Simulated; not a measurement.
# Sr4Se4, PBE: a self-consistent calculation at fixed positions

Program: an electronic-structure code (development build), plane waves with its own PAW datasets. The cell is strained, with displaced atoms. It was generated, and needn't be a real material.

## Input

Lengths are in Å, energies in eV and positions fractional. Keys for the starting density, mixing and convergence are left out.

```yaml
crystal:
  lattice:
    - [-2.940333, 3.137109, 6.239475]
    - [2.918991, -3.123119, 6.221809]
    - [3.045496, 3.245948, -0.001838]
  atoms:
    - { symbol: Sr, position: [0.009118, 0.987641, 0.992566] }
    - { symbol: Sr, position: [0.015281, 0.51694, 0.49499] }
    - { symbol: Sr, position: [0.491469, 0.002011, 0.52001] }
    - { symbol: Sr, position: [0.499243, 0.497706, 0.002855] }
    - { symbol: Se, position: [0.250836, 0.249091, 0.012818] }
    - { symbol: Se, position: [0.232839, 0.73357, 0.501167] }
    - { symbol: Se, position: [0.750788, 0.261401, 0.504635] }
    - { symbol: Se, position: [0.741307, 0.76509, 0.984979] }
kpoints:
  mp_grid: { grid: [3, 3, 4], shift: [0.5, 0.0, 0.5] }
magnetization:
  spin_polarized: false
scf:
  occupations: { method: fermi_dirac }
  lower_state_search: "off"
hamiltonian:
  pseudopotentials: { kind: paw }
  xc: pbe
basis:
  ecutwfc: 420
```

## Result

- Free energy: -36069.0518 eV per cell, -4508.6315 eV per atom (its zero depends on the PAW datasets)
- Energy extrapolated to zero smearing: -36069.0518 eV per cell
- Valence electrons: 104
- k-points at the start of the run: 18
- Spin: not polarised

Electrons near each atom are the smooth valence density's integral over a sphere (radii in Å: Sr 1.40, Se 1.40). The spheres may overlap, only waves up to 11 Å⁻¹ are summed, and the values aren't ionic charges.

| Atom | Electrons |
|---|---|
| Sr 1 | 8.07 |
| Sr 2 | 8.10 |
| Sr 3 | 8.04 |
| Sr 4 | 8.06 |
| Se 5 | 15.14 |
| Se 6 | 15.21 |
| Se 7 | 15.10 |
| Se 8 | 15.13 |

Long-wave Fourier components of the smooth valence density, as the integral over the cell of the density times exp(-iG·r), in electrons:

| h k l | d, Å | Re | Im |
|---|---|---|---|
| 1 0 0 | 7.067 | 0.76 | -1.62 |
| 0 1 0 | 7.040 | -1.10 | 1.14 |
| 1 1 0 | 6.231 | -0.21 | 4.14 |
| 0 0 1 | 4.442 | -0.06 | 1.49 |
| 1 -1 0 | 4.278 | -0.17 | -0.55 |
| 1 0 1 | 3.854 | -4.70 | -0.16 |
| 0 1 -1 | 3.851 | 5.42 | -1.63 |
| 2 1 0 | 3.743 | 5.41 | 2.48 |
| 1 2 0 | 3.731 | -7.77 | -1.89 |
| 1 0 -1 | 3.674 | 0.21 | 0.98 |
| 0 1 1 | 3.668 | 1.52 | 1.09 |
| 1 1 -1 | 3.619 | -26.3 | -1.74 |
| 1 1 1 | 3.615 | -26.3 | -1.93 |
| 2 0 0 | 3.534 | -26.2 | -4.72 |

This state isn't known to be the ground state.
